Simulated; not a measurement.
# VK3O8C, BLYP +U: a self-consistent calculation at fixed positions

Program: an electronic-structure code (development build), plane waves with its own PAW datasets. The cell is strained, with displaced atoms. It was generated, and needn't be a real material.

## Input

Lengths are in Å, energies in eV and positions fractional. Keys for the starting density, mixing and convergence are left out.

```yaml
crystal:
  lattice:
    - [4.43510257, 4.7234133, -0.05831841]
    - [4.39690477, -4.68643576, -0.00399013]
    - [3.01728915, 0.03998038, -4.73871859]
  atoms:
    - { symbol: V, position: [0.4132034, 0.41824254, 0.79660015] }
    - { symbol: K, position: [0.00340255, 0.006517, 0.71548396] }
    - { symbol: K, position: [0.76925821, 0.33121775, 0.16071378] }
    - { symbol: K, position: [0.33554637, 0.76951008, 0.15208781] }
    - { symbol: O, position: [0.31175746, 0.30673137, 0.1360671] }
    - { symbol: O, position: [0.66645694, 0.66756056, 0.72377472] }
    - { symbol: O, position: [0.66198004, 0.66052908, 0.33750446] }
    - { symbol: O, position: [0.92106874, 0.92319779, 0.30738752] }
    - { symbol: O, position: [0.44475453, 0.16502649, 0.70182105] }
    - { symbol: O, position: [0.16459843, 0.44335123, 0.70428322] }
    - { symbol: O, position: [0.64797081, 0.23436467, 0.7341145] }
    - { symbol: O, position: [0.2328388, 0.64549598, 0.7356232] }
    - { symbol: C, position: [0.75604448, 0.75715948, 0.44486086] }
kpoints:
  mp_grid: { grid: [3, 3, 4], shift: [0.0, 0.0, 0.0] }
magnetization:
  spin_polarized: false
scf:
  occupations: { method: fermi_dirac }
  lower_state_search: "off"
hamiltonian:
  pseudopotentials: { kind: paw }
  xc: blyp
  hubbard:
    projectors: all-electron-ortho-atomic
    sites: [{ species: V, l: d, u_eff: 4.22 }]
basis:
  ecutwfc: 420
```

## Result

- Free energy: -12353.8321 eV per cell, -950.2948 eV per atom (its zero depends on the PAW datasets)
- Energy extrapolated to zero smearing: -12353.8321 eV per cell
- Valence electrons: 92
- k-points at the start of the run: 19
- Spin: not polarised

Electrons near each atom are the smooth valence density's integral over a sphere (radii in Å: V 1.40, K 1.40, O 0.95, C 1.06). The spheres may overlap, only waves up to 11 Å⁻¹ are summed, and the values aren't ionic charges.

| Atom | Electrons |
|---|---|
| V 1 | 14.23 |
| K 2 | 7.83 |
| K 3 | 7.85 |
| K 4 | 7.85 |
| O 5 | 5.74 |
| O 6 | 5.95 |
| O 7 | 5.99 |
| O 8 | 6.03 |
| O 9 | 5.71 |
| O 10 | 5.75 |
| O 11 | 5.68 |
| O 12 | 5.72 |
| C 13 | 6.18 |

Eigenvalues of the Hubbard occupation matrices (for one spin):

- V 1 3d: 0.26 0.29 0.34 0.36 0.38

Long-wave Fourier components of the smooth valence density, as its integral over the cell times exp(-iG·r), in electrons:

| h k l | d, Å | Re | Im |
|---|---|---|---|
| 1 0 0 | 5.827 | -12.9 | -2.31 |
| 0 1 0 | 5.823 | -12.8 | -2.54 |
| 1 0 1 | 4.832 | 6.51 | -17.2 |
| 0 1 1 | 4.772 | 6.02 | -16.8 |
| 0 0 1 | 4.717 | 0.21 | 16.5 |
| 1 -1 0 | 4.705 | 18.2 | 0.55 |
| 1 1 1 | 4.242 | -12.4 | 2.07 |
| 1 1 0 | 3.708 | 11.6 | 12.3 |
| 1 -1 1 | 3.350 | -7.48 | 4.55 |
| 1 -1 -1 | 3.312 | -6.43 | -4.10 |
| 2 0 1 | 3.168 | 7.08 | 20.9 |
| 0 2 1 | 3.133 | 6.85 | 20.9 |
| 0 1 -1 | 3.087 | -13.7 | 0.13 |
| 1 0 -1 | 3.072 | -14.3 | -0.80 |

This state isn't known to be the ground state.
